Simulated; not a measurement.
# Ba2CoO6W, a composed functional: a self-consistent calculation at fixed positions

Program: an electronic-structure code (development build), plane waves with its own PAW datasets. The cell is strained, with displaced atoms. It was generated, and needn't be a real material.

## Input

Lengths are in Å, energies in eV and positions fractional. Keys for the starting density, mixing and convergence are left out.

```yaml
crystal:
  lattice:
    - [0.004187, 4.20841, 4.211833]
    - [4.221563, -0.007348, 4.223369]
    - [4.043732, 4.042115, 0.170482]
  atoms:
    - { symbol: Ba, position: [0.295851, 0.221882, 0.244818] }
    - { symbol: Ba, position: [0.740005, 0.759551, 0.760769] }
    - { symbol: Co, position: [0.988214, 0.989497, 0.048907] }
    - { symbol: O, position: [0.732311, 0.21624, 0.242749] }
    - { symbol: O, position: [0.266034, 0.73494, 0.24417] }
    - { symbol: O, position: [0.254731, 0.765317, 0.754026] }
    - { symbol: O, position: [0.76056, 0.285805, 0.732047] }
    - { symbol: O, position: [0.289357, 0.269051, 0.747982] }
    - { symbol: O, position: [0.774664, 0.694032, 0.247053] }
    - { symbol: W, position: [0.474492, 0.518513, 0.525466] }
kpoints:
  mp_grid: { grid: [4, 4, 4], shift: [0.5, 0.5, 0.0] }
magnetization:
  spin_polarized: false
scf:
  occupations: { method: fermi_dirac }
  lower_state_search: "off"
hamiltonian:
  pseudopotentials: { kind: paw }
  xc: { exchange: { b88: 0.64, rpw86: 0.36 }, correlation: lda }
basis:
  ecutwfc: 420
```

## Result

- Free energy: -31263.9857 eV per cell, -3126.3986 eV per atom (its zero depends on the PAW datasets)
- Energy extrapolated to zero smearing: -31263.8943 eV per cell
- Valence electrons: 87
- k-points at the start of the run: 32
- Spin: not polarised

Electrons near each atom are the smooth valence density's integral over a sphere (radii in Å: Ba 1.40, Co 1.39, O 0.95, W 1.40). The spheres may overlap, only waves up to 11 Å⁻¹ are summed, and the values aren't ionic charges.

| Atom | Electrons |
|---|---|
| Ba 1 | 7.44 |
| Ba 2 | 7.41 |
| Co 3 | 16.91 |
| O 4 | 5.73 |
| O 5 | 5.71 |
| O 6 | 5.70 |
| O 7 | 5.66 |
| O 8 | 5.80 |
| O 9 | 5.71 |
| W 10 | 12.97 |

Long-wave Fourier components of the smooth valence density, as its integral over the cell times exp(-iG·r), in electrons:

| h k l | d, Å | Re | Im |
|---|---|---|---|
| 0 1 0 | 4.843 | 3.38 | 2.12 |
| 1 1 1 | 4.831 | 5.31 | -0.80 |
| 1 0 0 | 4.825 | 0.94 | -0.06 |
| 0 0 1 | 4.572 | 4.62 | -2.94 |
| 1 1 0 | 4.127 | 23.0 | 3.30 |
| 0 1 1 | 4.125 | 22.3 | -5.67 |
| 1 0 1 | 4.124 | 22.7 | -3.19 |
| 1 2 1 | 2.986 | 18.8 | -6.02 |
| 1 -1 0 | 2.982 | 16.2 | -1.50 |
| 2 1 1 | 2.977 | 17.4 | 2.93 |
| 0 1 -1 | 2.861 | 16.0 | 6.03 |
| 1 1 2 | 2.855 | 14.8 | -9.49 |
| 1 0 -1 | 2.853 | 15.1 | 6.38 |
| 0 2 1 | 2.540 | -3.93 | -0.92 |

This state isn't known to be the ground state.
